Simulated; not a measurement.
# Cs3Se2O8H, a composed functional: a self-consistent calculation at fixed positions

Program: an electronic-structure code (development build), plane waves with its own PAW datasets. The cell is strained, with displaced atoms. It was generated, and needn't be a real material.

## Input

Lengths are in Å, energies in eV and positions fractional. Keys for the starting density, mixing and convergence are left out.

```yaml
crystal:
  lattice:
    - [5.372078, 3.146698, 0.033938]
    - [5.362958, -3.131137, 0.005513]
    - [3.151697, -0.030161, -7.548236]
  atoms:
    - { symbol: Cs, position: [0.977952, 0.004242, 0.000331] }
    - { symbol: Cs, position: [0.200499, 0.208656, 0.377145] }
    - { symbol: Cs, position: [0.814153, 0.802281, 0.605806] }
    - { symbol: Se, position: [0.394258, 0.436219, 0.778125] }
    - { symbol: Se, position: [0.557652, 0.606501, 0.22131] }
    - { symbol: O, position: [0.693558, 0.268334, 0.303657] }
    - { symbol: O, position: [0.713715, 0.309189, 0.707412] }
    - { symbol: O, position: [0.302533, 0.729033, 0.694157] }
    - { symbol: O, position: [0.300041, 0.684789, 0.300036] }
    - { symbol: O, position: [0.361522, 0.385382, 0.998218] }
    - { symbol: O, position: [0.593722, 0.619185, 0.020367] }
    - { symbol: O, position: [0.296096, 0.295701, 0.732772] }
    - { symbol: O, position: [0.713416, 0.698705, 0.266255] }
    - { symbol: H, position: [0.498021, 0.477527, 0.997018] }
kpoints:
  mp_grid: { grid: [4, 4, 3], shift: [0.5, 0.5, 0.5] }
magnetization:
  spin_polarized: false
scf:
  occupations: { method: fermi_dirac }
  lower_state_search: "off"
hamiltonian:
  pseudopotentials: { kind: paw }
  xc: { exchange: r2scan, correlation: pbe }
basis:
  ecutwfc: 500
```

## Result

- Free energy: -32571.1095 eV per cell, -2326.5078 eV per atom (its zero depends on the PAW datasets)
- Energy extrapolated to zero smearing: -32571.1095 eV per cell
- Valence electrons: 108
- k-points at the start of the run: 24
- Spin: not polarised

Electrons near each atom are the smooth valence density's integral over a sphere (radii in Å: Cs 1.40, Se 1.40, O 0.95, H 0.66). The spheres may overlap, only waves up to 11 Å⁻¹ are summed, and the values aren't ionic charges.

| Atom | Electrons |
|---|---|
| Cs 1 | 6.72 |
| Cs 2 | 6.72 |
| Cs 3 | 6.71 |
| Se 4 | 19.10 |
| Se 5 | 19.99 |
| O 6 | 5.70 |
| O 7 | 5.76 |
| O 8 | 5.91 |
| O 9 | 6.29 |
| O 10 | 5.87 |
| O 11 | 6.01 |
| O 12 | 6.11 |
| O 13 | 6.01 |
| H 14 | 0.68 |

Long-wave Fourier components of the smooth valence density, as its integral over the cell times exp(-iG·r), in electrons:

| h k l | d, Å | Re | Im |
|---|---|---|---|
| 0 0 1 | 7.559 | 5.29 | -1.25 |
| 1 0 0 | 5.320 | -31.5 | -3.62 |
| 0 1 0 | 5.290 | -31.3 | 2.51 |
| 1 1 1 | 5.146 | -19.1 | 0.41 |
| 1 1 0 | 4.961 | 24.3 | 1.90 |
| 0 1 1 | 4.841 | 8.70 | -0.99 |
| 1 0 1 | 4.821 | 8.51 | 1.85 |
| 1 0 -1 | 3.996 | -23.3 | -3.54 |
| 0 1 -1 | 3.959 | -23.3 | 0.88 |
| 1 1 2 | 3.783 | -17.9 | 0.60 |
| 0 0 2 | 3.780 | -32.6 | -0.84 |
| 1 1 -1 | 3.569 | 32.8 | -0.06 |
| 0 1 2 | 3.438 | 32.9 | -1.36 |
| 1 0 2 | 3.415 | 30.8 | 3.33 |

This state isn't known to be the ground state.
